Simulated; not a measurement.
# NiAgO2, PBE: a self-consistent calculation at fixed positions

Program: an electronic-structure code (development build), plane waves with its own PAW datasets. The cell is strained, with displaced atoms. It was generated, and needn't be a real material.

## Input

Lengths are in Å, energies in eV and positions fractional. Keys for the starting density, mixing and convergence are left out.

```yaml
crystal:
  lattice:
    - [2.998377, 0.06187, 0.006456]
    - [-1.445608, 2.695726, 0.03542]
    - [-0.022269, -1.724792, 6.143727]
  atoms:
    - { symbol: Ni, position: [0.519802, 0.063416, 0.497936], spin: 2, spin_axis: [1.0, 0.0, 0.0] }
    - { symbol: Ag, position: [0.969052, 0.992965, 0.998349] }
    - { symbol: O, position: [0.047376, 0.15339, 0.323067] }
    - { symbol: O, position: [0.832896, 0.713722, 0.637863] }
kpoints:
  mp_grid: { grid: [7, 7, 3], shift: [0.5, 0.5, 0.0] }
magnetization:
  noncollinear: true
  spin_orbit: false
  spin_spiral: { q: [0.492, -0.426, 0.493] }
scf:
  occupations: { method: fermi_dirac }
hamiltonian:
  pseudopotentials: { kind: paw }
  xc: pbe
basis:
  ecutwfc: 420
```

## Result

- Free energy: -14561.7188 eV per cell, -3640.4297 eV per atom (its zero depends on the PAW datasets)
- Energy extrapolated to zero smearing: -14561.6772 eV per cell
- Valence electrons: 49
- k-points at the start of the run: 74
- Spin: spinor wavefunctions

Electrons near each atom are the smooth valence density's integral over a sphere (radii in Å: Ni 1.38, Ag 1.40, O 0.95). The spheres may overlap, only waves up to 11 Å⁻¹ are summed, and the values aren't ionic charges. The spin moments are the program's own, under a smooth weight round each atom that overlaps its neighbours', so an atom can show some of a neighbour's spin and they needn't add up to the total. Each is in the spiral's frame at its atom.

| Atom | Electrons | Spin moment (x, y, z), μB |
|---|---|---|
| Ni 1 | 18.29 | 0.74, 0.00, 0.00 |
| Ag 2 | 18.06 | 0.01, 0.00, 0.00 |
| O 3 | 5.61 | 0.04, -0.03, 0.00 |
| O 4 | 5.62 | 0.11, 0.02, 0.00 |

Long-wave Fourier components of the smooth valence density, as its integral over the cell times exp(-iG·r), in electrons:

| h k l | d, Å | Re | Im |
|---|---|---|---|
| 0 0 1 | 6.168 | -5.67 | -0.81 |
| 0 0 2 | 3.084 | 23.0 | -0.23 |
| 0 1 -1 | 2.684 | 5.47 | 7.16 |
| 1 0 0 | 2.650 | 4.53 | 6.10 |
| 0 1 0 | 2.634 | 24.3 | -3.74 |
| 1 -1 0 | 2.561 | 4.95 | -1.95 |
| 1 0 -1 | 2.555 | 23.8 | 0.53 |
| 1 -1 1 | 2.480 | 23.2 | 5.22 |
| 1 0 1 | 2.331 | 15.5 | -2.54 |
| 0 1 -2 | 2.318 | 13.8 | -5.79 |
| 1 -1 -1 | 2.265 | 14.2 | 5.43 |
| 0 1 1 | 2.225 | -6.29 | 1.58 |
| 1 0 -2 | 2.148 | -7.55 | 2.49 |
| 1 -1 2 | 2.107 | -7.13 | -2.84 |

This state isn't known to be the ground state.
